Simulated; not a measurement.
# TbSe2Rb, a composed functional: a self-consistent calculation at fixed positions

Program: an electronic-structure code (development build), plane waves with its own PAW datasets. The cell is a known structure type with other elements put in, then strained and with its atoms displaced. It was generated, and needn't be a real material.

## Input

Lengths are in Å, energies in eV and positions fractional. Keys for the starting density, mixing and convergence are left out.

```yaml
crystal:
  lattice:
    - [2.066114, 3.627353, 0.023071]
    - [-2.105276, 3.649963, 0.028011]
    - [-2.101454, 1.279303, 7.859596]
  atoms:
    - { symbol: Tb, position: [0.492067, 0.010004, 0.501593] }
    - { symbol: Se, position: [0.247341, 0.518159, 0.708609] }
    - { symbol: Se, position: [0.760765, 0.447465, 0.306529] }
    - { symbol: Rb, position: [0.01072, 0.004972, 0.006689] }
kpoints:
  mp_grid: { grid: [5, 5, 3], shift: [0.0, 0.5, 0.5] }
magnetization:
  spin_polarized: false
scf:
  occupations: { method: fermi_dirac }
  lower_state_search: standard
hamiltonian:
  pseudopotentials: { kind: paw }
  xc: { exchange: r2scan, correlation: pbesol }
basis:
  ecutwfc: 500
```

## Result

- Free energy: -24223.8083 eV per cell, -6055.9521 eV per atom (its zero depends on the PAW datasets)
- Energy extrapolated to zero smearing: -24223.8054 eV per cell
- Valence electrons: 60
- k-points at the start of the run: 38
- Spin: not polarised

Electrons near each atom are the smooth valence density's integral over a sphere (radii in Å: Tb 1.40, Se 1.40, Rb 1.40). The spheres may overlap, only waves up to 11 Å⁻¹ are summed, and the values aren't ionic charges.

| Atom | Electrons |
|---|---|
| Tb 1 | 16.65 |
| Se 2 | 15.17 |
| Se 3 | 15.21 |
| Rb 4 | 7.48 |

Long-wave Fourier components of the smooth valence density, as its integral over the cell times exp(-iG·r), in electrons:

| h k l | d, Å | Re | Im |
|---|---|---|---|
| 0 0 1 | 7.848 | -18.6 | 0.30 |
| 0 0 2 | 3.924 | -1.64 | 1.24 |
| 0 1 1 | 3.598 | -5.76 | 0.71 |
| 1 1 0 | 3.588 | -3.49 | 0.03 |
| 1 0 0 | 3.563 | -6.80 | -1.01 |
| 1 1 1 | 3.490 | -6.17 | -1.83 |
| 0 1 0 | 3.465 | -5.62 | -3.49 |
| 1 0 -1 | 3.440 | -5.49 | 0.13 |
| 0 1 2 | 3.106 | 36.9 | -1.21 |
| 1 0 1 | 3.079 | 37.0 | -1.54 |
| 1 1 -1 | 3.075 | 35.6 | 2.29 |
| 1 1 2 | 2.899 | 1.76 | -0.46 |
| 0 1 -1 | 2.865 | 3.43 | 2.31 |
| 1 0 -2 | 2.854 | 4.30 | 0.08 |

This state isn't known to be the ground state.
